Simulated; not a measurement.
# Ga3Mg3La3, PBE: a self-consistent calculation at fixed positions

Program: an electronic-structure code (development build), plane waves with its own PAW datasets. The cell is strained, with displaced atoms. It was generated, and needn't be a real material.

## Input

Lengths are in Å, energies in eV and positions fractional. Keys for the starting density, mixing and convergence are left out.

```yaml
crystal:
  lattice:
    - [7.695516, 0.00032, -0.050965]
    - [-3.847481, 6.539768, -0.000217]
    - [-0.030812, -0.017941, 4.614826]
  atoms:
    - { symbol: Ga, position: [0.331452, 0.660742, 0.502234] }
    - { symbol: Ga, position: [0.677856, 0.333978, 0.514174] }
    - { symbol: Ga, position: [0.995618, 0.992447, 0.009452] }
    - { symbol: Mg, position: [0.239483, 0.991721, 0.490188] }
    - { symbol: Mg, position: [0.759423, 0.763291, 0.521273] }
    - { symbol: Mg, position: [0.002876, 0.244965, 0.507587] }
    - { symbol: La, position: [0.569889, 0.001993, 0.015925] }
    - { symbol: La, position: [0.429738, 0.430283, 0.998125] }
    - { symbol: La, position: [0.007183, 0.580048, 0.013144] }
kpoints:
  mp_grid: { grid: [3, 3, 4], shift: [0.5, 0.5, 0.0] }
magnetization:
  spin_polarized: false
scf:
  occupations: { method: fermi_dirac }
  lower_state_search: "off"
hamiltonian:
  pseudopotentials: { kind: paw }
  xc: pbe
basis:
  ecutwfc: 420
```

## Result

- Free energy: -35875.0599 eV per cell, -3986.1178 eV per atom (its zero depends on the PAW datasets)
- Energy extrapolated to zero smearing: -35874.9908 eV per cell
- Valence electrons: 102
- k-points at the start of the run: 19
- Spin: not polarised

Electrons near each atom are the smooth valence density's integral over a sphere (radii in Å: Ga 1.40, Mg 1.40, La 1.40). The spheres may overlap, only waves up to 11 Å⁻¹ are summed, and the values aren't ionic charges.

| Atom | Electrons |
|---|---|
| Ga 1 | 12.05 |
| Ga 2 | 12.02 |
| Ga 3 | 11.98 |
| Mg 4 | 8.91 |
| Mg 5 | 8.92 |
| Mg 6 | 8.93 |
| La 7 | 8.21 |
| La 8 | 8.20 |
| La 9 | 8.23 |

Long-wave Fourier components of the smooth valence density, as its integral over the cell times exp(-iG·r), in electrons:

| h k l | d, Å | Re | Im |
|---|---|---|---|
| 1 0 0 | 6.632 | 4.02 | 0.09 |
| 1 -1 0 | 6.632 | 2.20 | 0.33 |
| 0 1 0 | 6.540 | 2.87 | 1.20 |
| 0 0 1 | 4.614 | -15.5 | 0.30 |
| 2 -1 0 | 3.848 | 17.3 | 4.55 |
| 1 0 -1 | 3.816 | 8.40 | 0.65 |
| 1 -1 -1 | 3.801 | 8.31 | -1.92 |
| 1 1 0 | 3.793 | 17.8 | -4.31 |
| 1 -2 0 | 3.793 | 16.5 | -7.75 |
| 0 1 -1 | 3.784 | 7.44 | 2.30 |
| 1 -1 1 | 3.775 | 7.83 | -0.18 |
| 1 0 1 | 3.761 | 4.47 | -0.73 |
| 0 1 1 | 3.756 | 8.03 | -1.19 |
| 2 0 0 | 3.316 | 1.86 | 0.40 |

This state isn't known to be the ground state.
